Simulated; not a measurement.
# NiBr2O2H4, PBE: a self-consistent calculation at fixed positions

Program: an electronic-structure code (development build), plane waves with its own PAW datasets. The cell is a known structure type with other elements put in, at an estimated volume. It was generated, and needn't be a real material.

## Input

Lengths are in Å, energies in eV and positions fractional. Keys for the starting density, mixing and convergence are left out.

```yaml
crystal:
  lattice:
    - [3.717631, 4.291049, 0.0]
    - [3.717631, -4.291049, 0.0]
    - [0.54518, 0.0, -3.613368]
  atoms:
    - { symbol: Ni, position: [0.0, 0.0, 0.0] }
    - { symbol: Br, position: [0.23723, 0.23723, 0.4412] }
    - { symbol: Br, position: [0.76277, 0.76277, 0.5588] }
    - { symbol: O, position: [0.2342, 0.7658, 0.0] }
    - { symbol: O, position: [0.7658, 0.2342, 0.0] }
    - { symbol: H, position: [0.40955, 0.80195, 0.977] }
    - { symbol: H, position: [0.19805, 0.59045, 0.023] }
    - { symbol: H, position: [0.59045, 0.19805, 0.023] }
    - { symbol: H, position: [0.80195, 0.40955, 0.977] }
kpoints:
  mp_grid: { grid: [3, 3, 5], shift: [0.5, 0.5, 0.0] }
magnetization:
  spin_polarized: false
scf:
  occupations: { method: fermi_dirac }
  lower_state_search: "off"
hamiltonian:
  pseudopotentials: { kind: paw }
  xc: pbe
basis:
  ecutwfc: 420
```

## Result

- Free energy: -12605.4474 eV per cell, -1400.6053 eV per atom (its zero depends on the PAW datasets)
- Energy extrapolated to zero smearing: -12605.3561 eV per cell
- Valence electrons: 48
- k-points at the start of the run: 16
- Spin: not polarised

Electrons near each atom are the smooth valence density's integral over a sphere (radii in Å: Ni 1.38, Br 1.40, O 0.95, H 0.66). The spheres may overlap, only waves up to 11 Å⁻¹ are summed, and the values aren't ionic charges.

| Atom | Electrons |
|---|---|
| Ni 1 | 17.55 |
| Br 2 | 6.10 |
| Br 3 | 6.10 |
| O 4 | 5.99 |
| O 5 | 5.99 |
| H 6 | 1.01 |
| H 7 | 1.01 |
| H 8 | 1.01 |
| H 9 | 1.01 |

Long-wave Fourier components of the smooth valence density, as its integral over the cell times exp(-iG·r), in electrons:

| h k l | d, Å | Re | Im |
|---|---|---|---|
| 0 1 0 | 5.583 | 17.5 | 0.00 |
| 1 0 0 | 5.583 | 17.5 | 0.00 |
| 1 -1 0 | 4.291 | 12.1 | 0.00 |
| 1 1 0 | 3.676 | 17.7 | 0.00 |
| 0 0 1 | 3.613 | 19.4 | 0.00 |
| 0 1 1 | 3.204 | 11.4 | 0.00 |
| 1 0 1 | 3.204 | 11.4 | 0.00 |
| 0 1 -1 | 2.888 | 15.2 | 0.00 |
| 1 0 -1 | 2.888 | 15.2 | 0.00 |
| 1 1 1 | 2.794 | 26.6 | 0.00 |
| 0 2 0 | 2.792 | -0.70 | 0.00 |
| 2 0 0 | 2.792 | -0.70 | 0.00 |
| 1 -1 1 | 2.764 | -1.11 | 0.00 |
| 1 -1 -1 | 2.764 | -1.11 | 0.00 |

This state isn't known to be the ground state.
